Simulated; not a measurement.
# ZrBaO3, PBE with spin-orbit coupling: a self-consistent calculation at fixed positions

Program: an electronic-structure code (development build), plane waves with its own PAW datasets. The cell is strained, with displaced atoms. It was generated, and needn't be a real material.

## Input

Lengths are in Å, energies in eV and positions fractional. Keys for the starting density, mixing and convergence are left out.

```yaml
crystal:
  lattice:
    - [4.176668, 0.005989, 0.013307]
    - [0.005989, 4.115142, -0.02508]
    - [0.013307, -0.02508, 4.24395]
  atoms:
    - { symbol: Zr, position: [0.9831, 0.999854, 0.971763] }
    - { symbol: Ba, position: [0.51123, 0.498233, 0.46712] }
    - { symbol: O, position: [0.518385, 0.012366, 0.000562] }
    - { symbol: O, position: [0.957104, 0.533525, 0.00196] }
    - { symbol: O, position: [0.98155, 0.014819, 0.483542] }
kpoints:
  mp_grid: { grid: [4, 5, 4], shift: [0.5, 0.0, 0.0] }
magnetization:
  noncollinear: true
  spin_orbit: true
scf:
  occupations: { method: fermi_dirac, width: 0.0735 }
hamiltonian:
  pseudopotentials: { kind: paw_fr }
  xc: pbe
basis:
  ecutwfc: 420
```

## Result

- Free energy: -11849.8778 eV per cell, -2369.9756 eV per atom (its zero depends on the PAW datasets)
- Energy extrapolated to zero smearing: -11849.8778 eV per cell
- Valence electrons: 40
- k-points at the start of the run: 40
- Spin: spinor wavefunctions, with every site's spin moment under 0.01 μB

Electrons near each atom are the smooth valence density's integral over a sphere (radii in Å: Zr 1.40, Ba 1.40, O 0.95). The spheres may overlap, only waves up to 11 Å⁻¹ are summed, and the values aren't ionic charges.

| Atom | Electrons |
|---|---|
| Zr 1 | 10.68 |
| Ba 2 | 7.40 |
| O 3 | 5.76 |
| O 4 | 5.78 |
| O 5 | 5.72 |

Long-wave Fourier components of the smooth valence density, as its integral over the cell times exp(-iG·r), in electrons:

| h k l | d, Å | Re | Im |
|---|---|---|---|
| 0 0 1 | 4.244 | 7.75 | -0.38 |
| 1 0 0 | 4.177 | 7.49 | 3.90 |
| 0 1 0 | 4.115 | 7.78 | 0.16 |
| 1 0 1 | 2.986 | 4.43 | 2.84 |
| 0 1 -1 | 2.972 | 4.67 | -0.23 |
| 1 0 -1 | 2.967 | 4.36 | 0.39 |
| 0 1 1 | 2.937 | 4.48 | 2.34 |
| 1 1 0 | 2.936 | 4.60 | 1.15 |
| 1 -1 0 | 2.927 | 4.89 | -0.64 |
| 1 -1 1 | 2.424 | -8.70 | -1.76 |
| 1 1 -1 | 2.419 | -8.96 | 1.00 |
| 1 1 1 | 2.410 | -9.11 | 1.07 |
| 1 -1 -1 | 2.395 | -8.45 | -1.84 |
| 0 0 2 | 2.122 | 14.4 | 2.32 |

This state isn't known to be the ground state.
